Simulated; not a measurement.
# Zn2Al4O8, r2SCAN: a self-consistent calculation at fixed positions

Program: an electronic-structure code (development build), plane waves with its own PAW datasets. The cell is a known structure type with other elements put in, at an estimated volume, with no exact symmetry. It was generated, and needn't be a real material.

## Input

Lengths are in Å, energies in eV and positions fractional. Keys for the starting density, mixing and convergence are left out.

```yaml
crystal:
  lattice:
    - [-0.00985071, 4.15635293, 4.19800128]
    - [4.22250563, -0.02671835, 4.2148679]
    - [4.21637065, 4.1670866, -0.02058438]
  atoms:
    - { symbol: Zn, position: [0.135215, 0.118625, 0.128311] }
    - { symbol: Zn, position: [0.866917, 0.878555, 0.877774] }
    - { symbol: Al, position: [0.487757, 0.507003, 0.504217] }
    - { symbol: Al, position: [0.998946, 0.498579, 0.498404] }
    - { symbol: Al, position: [0.494974, 0.506494, 0.001533] }
    - { symbol: Al, position: [0.495275, 0.001007, 0.499602] }
    - { symbol: O, position: [0.265422, 0.264651, 0.264907] }
    - { symbol: O, position: [0.290246, 0.740842, 0.732226] }
    - { symbol: O, position: [0.259938, 0.265638, 0.704614] }
    - { symbol: O, position: [0.732346, 0.289459, 0.742438] }
    - { symbol: O, position: [0.712471, 0.268078, 0.256732] }
    - { symbol: O, position: [0.741442, 0.734889, 0.729881] }
    - { symbol: O, position: [0.259421, 0.698644, 0.265342] }
    - { symbol: O, position: [0.739621, 0.745247, 0.282463] }
kpoints:
  mp_grid: { grid: [4, 4, 4], shift: [0.5, 0.5, 0.5] }
magnetization:
  spin_polarized: false
scf:
  occupations: { method: fermi_dirac, width: 0.0872 }
  lower_state_search: "off"
hamiltonian:
  pseudopotentials: { kind: paw }
  xc: r2scan
basis:
  ecutwfc: 500
```

## Result

- Free energy: -13380.0106 eV per cell, -955.7150 eV per atom (its zero depends on the PAW datasets)
- Energy extrapolated to zero smearing: -13380.0106 eV per cell
- Valence electrons: 84
- k-points at the start of the run: 32
- Spin: not polarised

Electrons near each atom are the smooth valence density's integral over a sphere (radii in Å: Zn 1.40, Al 1.40, O 0.95). The spheres may overlap, only waves up to 11 Å⁻¹ are summed, and the values aren't ionic charges.

| Atom | Electrons |
|---|---|
| Zn 1 | 11.44 |
| Zn 2 | 11.57 |
| Al 3 | 2.91 |
| Al 4 | 3.12 |
| Al 5 | 3.05 |
| Al 6 | 3.03 |
| O 7 | 5.82 |
| O 8 | 5.81 |
| O 9 | 5.81 |
| O 10 | 5.79 |
| O 11 | 5.77 |
| O 12 | 5.80 |
| O 13 | 5.83 |
| O 14 | 5.79 |

Long-wave Fourier components of the smooth valence density, as the integral over the cell of the density times exp(-iG·r), in electrons:

| h k l | d, Å | Re | Im |
|---|---|---|---|
| 0 1 0 | 4.875 | 6.13 | 0.12 |
| 0 0 1 | 4.865 | 5.93 | -0.41 |
| 1 0 0 | 4.849 | 5.51 | -0.19 |
| 1 1 1 | 4.834 | -5.23 | 0.32 |
| 0 1 1 | 4.224 | 0.50 | -0.06 |
| 1 1 0 | 4.217 | -0.63 | 0.83 |
| 1 0 1 | 4.175 | -1.14 | 0.84 |
| 1 0 -1 | 2.986 | 17.6 | 1.09 |
| 1 2 1 | 2.983 | -18.2 | 1.28 |
| 0 1 -1 | 2.980 | 17.8 | -0.11 |
| 1 -1 0 | 2.975 | 17.8 | -0.15 |
| 1 1 2 | 2.964 | -18.0 | 0.64 |
| 2 1 1 | 2.954 | -17.6 | -0.57 |
| 0 2 1 | 2.548 | -9.05 | -0.21 |

This state isn't known to be the ground state.
